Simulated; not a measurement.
# Fe2Si2Dy, PBE: a self-consistent calculation at fixed positions

Program: an electronic-structure code (development build), plane waves with its own PAW datasets. The cell is a known structure type with other elements put in, at an estimated volume. It was generated, and needn't be a real material.

## Input

Lengths are in Å, energies in eV and positions fractional. Keys for the starting density, mixing and convergence are left out.

```yaml
crystal:
  lattice:
    - [0.0, 3.885471, 0.0]
    - [3.885471, 0.0, 0.0]
    - [1.942735, 1.942735, -5.175088]
  atoms:
    - { symbol: Fe, position: [0.75, 0.25, 0.5] }
    - { symbol: Fe, position: [0.25, 0.75, 0.5] }
    - { symbol: Si, position: [0.375, 0.375, 0.25] }
    - { symbol: Si, position: [0.625, 0.625, 0.75] }
    - { symbol: Dy, position: [0.0, 0.0, 0.0] }
kpoints:
  mp_grid: { grid: [5, 5, 4], shift: [0.0, 0.0, 0.0] }
magnetization:
  spin_polarized: false
scf:
  occupations: { method: fermi_dirac, width: 0.0578 }
  lower_state_search: "off"
hamiltonian:
  pseudopotentials: { kind: paw }
  xc: pbe
basis:
  ecutwfc: 420
```

## Result

- Free energy: -20836.9383 eV per cell, -4167.3877 eV per atom (its zero depends on the PAW datasets)
- Energy extrapolated to zero smearing: -20836.7207 eV per cell
- Valence electrons: 60
- k-points at the start of the run: 33
- Spin: not polarised

Electrons near each atom are the smooth valence density's integral over a sphere (radii in Å: Fe 1.40, Si 1.40, Dy 1.40). The spheres may overlap, only waves up to 11 Å⁻¹ are summed, and the values aren't ionic charges.

| Atom | Electrons |
|---|---|
| Fe 1 | 16.02 |
| Fe 2 | 16.02 |
| Si 3 | 3.76 |
| Si 4 | 3.76 |
| Dy 5 | 17.93 |

Long-wave Fourier components of the smooth valence density, as its integral over the cell times exp(-iG·r), in electrons:

| h k l | d, Å | Re | Im |
|---|---|---|---|
| 0 0 1 | 5.175 | -11.7 | 0.00 |
| 0 1 1 | 3.638 | 11.9 | 0.00 |
| 1 0 1 | 3.638 | 11.9 | 0.00 |
| 0 1 0 | 3.638 | 11.9 | 0.00 |
| 1 0 0 | 3.638 | 11.9 | 0.00 |
| 1 1 1 | 2.747 | -8.24 | 0.00 |
| 1 -1 0 | 2.747 | -8.24 | 0.00 |
| 0 0 2 | 2.587 | 30.6 | 0.00 |
| 0 1 2 | 2.580 | 12.2 | 0.00 |
| 0 1 -1 | 2.580 | 12.2 | 0.00 |
| 1 0 2 | 2.580 | 12.2 | 0.00 |
| 1 0 -1 | 2.580 | 12.2 | 0.00 |
| 1 1 0 | 2.427 | 30.4 | 0.00 |
| 1 1 2 | 2.427 | 30.4 | 0.00 |

This state isn't known to be the ground state.
